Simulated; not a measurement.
# As4Th2, r2SCAN: a self-consistent calculation at fixed positions

Program: an electronic-structure code (development build), plane waves with its own PAW datasets. The cell is strained, with displaced atoms. It was generated, and needn't be a real material.

## Input

Lengths are in Å, energies in eV and positions fractional. Keys for the starting density, mixing and convergence are left out.

```yaml
crystal:
  lattice:
    - [4.153698, -0.104637, -0.035126]
    - [-0.104637, 3.999268, -0.115614]
    - [-0.073717, -0.242632, 8.356833]
  atoms:
    - { symbol: As, position: [0.069874, 0.044252, 0.036272] }
    - { symbol: As, position: [0.489546, 0.624732, 0.994507] }
    - { symbol: As, position: [0.457434, 0.991691, 0.634183] }
    - { symbol: As, position: [0.038617, 0.509856, 0.372662] }
    - { symbol: Th, position: [0.484309, 0.955033, 0.274324] }
    - { symbol: Th, position: [0.93641, 0.425099, 0.709365] }
kpoints:
  mp_grid: { grid: [4, 5, 2], shift: [0.5, 0.0, 0.5] }
magnetization:
  spin_polarized: false
scf:
  occupations: { method: methfessel_paxton, width: 0.1099 }
  lower_state_search: "off"
hamiltonian:
  pseudopotentials: { kind: paw }
  xc: r2scan
basis:
  ecutwfc: 500
```

## Result

- Free energy: -45951.9861 eV per cell, -7658.6644 eV per atom (its zero depends on the PAW datasets)
- Energy extrapolated to zero smearing: -45951.9868 eV per cell
- Valence electrons: 84
- k-points at the start of the run: 20
- Spin: not polarised

Electrons near each atom are the smooth valence density's integral over a sphere (radii in Å: As 1.40, Th 1.40). The spheres may overlap, only waves up to 11 Å⁻¹ are summed, and the values aren't ionic charges.

| Atom | Electrons |
|---|---|
| As 1 | 14.18 |
| As 2 | 14.22 |
| As 3 | 14.44 |
| As 4 | 14.38 |
| Th 5 | 8.77 |
| Th 6 | 8.59 |

Long-wave Fourier components of the smooth valence density, as its integral over the cell times exp(-iG·r), in electrons:

| h k l | d, Å | Re | Im |
|---|---|---|---|
| 0 0 1 | 8.345 | 4.42 | -2.53 |
| 0 0 2 | 4.173 | 9.18 | -5.60 |
| 1 0 0 | 4.149 | -1.60 | -10.2 |
| 0 1 0 | 3.990 | 3.47 | 5.38 |
| 1 0 -1 | 3.744 | 1.27 | 6.69 |
| 1 0 1 | 3.687 | -5.59 | -10.8 |
| 0 1 -1 | 3.685 | 0.30 | 0.36 |
| 0 1 1 | 3.521 | 6.13 | 8.88 |
| 0 1 -2 | 2.972 | 3.01 | 27.1 |
| 1 0 -2 | 2.971 | 0.83 | -17.0 |
| 1 -1 0 | 2.954 | -10.6 | 6.48 |
| 1 0 2 | 2.914 | -1.66 | 7.11 |
| 1 -1 1 | 2.811 | 32.5 | 3.65 |
| 1 1 0 | 2.804 | -9.03 | -16.5 |

This state isn't known to be the ground state.
